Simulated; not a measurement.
# Na4O4Pt2, PBE: a self-consistent calculation at fixed positions

Program: an electronic-structure code (development build), plane waves with its own PAW datasets. The cell is strained, with displaced atoms. It was generated, and needn't be a real material.

## Input

Lengths are in Å, energies in eV and positions fractional. Keys for the starting density, mixing and convergence are left out.

```yaml
crystal:
  lattice:
    - [-0.031833, 6.2021, -0.079333]
    - [4.626838, -0.023397, 0.125545]
    - [2.174193, 1.599795, -4.694577]
  atoms:
    - { symbol: Na, position: [0.174846, 0.317968, 0.364556] }
    - { symbol: Na, position: [0.667366, 0.311292, 0.362323] }
    - { symbol: Na, position: [0.339452, 0.690347, 0.631416] }
    - { symbol: Na, position: [0.845234, 0.677467, 0.631096] }
    - { symbol: O, position: [0.189417, 0.864611, 0.266269] }
    - { symbol: O, position: [0.678372, 0.860038, 0.275616] }
    - { symbol: O, position: [0.315807, 0.130455, 0.734614] }
    - { symbol: O, position: [0.816674, 0.121104, 0.718458] }
    - { symbol: Pt, position: [0.996577, 0.005908, 0.010346] }
    - { symbol: Pt, position: [0.504555, 0.998876, 0.984045] }
kpoints:
  mp_grid: { grid: [3, 4, 4], shift: [0.0, 0.5, 0.0] }
magnetization:
  spin_polarized: false
scf:
  occupations: { method: fermi_dirac }
  lower_state_search: "off"
hamiltonian:
  pseudopotentials: { kind: paw }
  xc: pbe
basis:
  ecutwfc: 420
```

## Result

- Free energy: -33261.9491 eV per cell, -3326.1949 eV per atom (its zero depends on the PAW datasets)
- Energy extrapolated to zero smearing: -33261.9490 eV per cell
- Valence electrons: 96
- k-points at the start of the run: 24
- Spin: not polarised

Electrons near each atom are the smooth valence density's integral over a sphere (radii in Å: Na 1.40, O 0.95, Pt 1.40). The spheres may overlap, only waves up to 11 Å⁻¹ are summed, and the values aren't ionic charges.

| Atom | Electrons |
|---|---|
| Na 1 | 8.45 |
| Na 2 | 8.48 |
| Na 3 | 8.48 |
| Na 4 | 8.47 |
| O 5 | 5.72 |
| O 6 | 5.71 |
| O 7 | 5.73 |
| O 8 | 5.71 |
| Pt 9 | 17.33 |
| Pt 10 | 17.45 |

Long-wave Fourier components of the smooth valence density, as the integral over the cell of the density times exp(-iG·r), in electrons:

| h k l | d, Å | Re | Im |
|---|---|---|---|
| 1 0 0 | 5.849 | -0.42 | 0.29 |
| 0 0 1 | 4.731 | 5.12 | 0.12 |
| 1 0 1 | 4.479 | -0.07 | -1.36 |
| 0 1 0 | 4.245 | 29.7 | 0.05 |
| 0 1 1 | 4.066 | 27.4 | 0.36 |
| 1 -1 0 | 3.693 | -0.57 | 0.96 |
| 1 1 1 | 3.602 | 0.03 | -2.53 |
| 1 1 0 | 3.225 | -0.31 | 0.13 |
| 1 0 -1 | 3.195 | 0.04 | 1.40 |
| 1 -1 -1 | 3.126 | 0.17 | 2.46 |
| 2 0 1 | 2.968 | 1.27 | 0.75 |
| 2 0 0 | 2.924 | -3.02 | 0.94 |
| 1 -1 1 | 2.736 | 0.65 | -1.07 |
| 0 1 -1 | 2.674 | 29.5 | -1.33 |

This state isn't known to be the ground state.
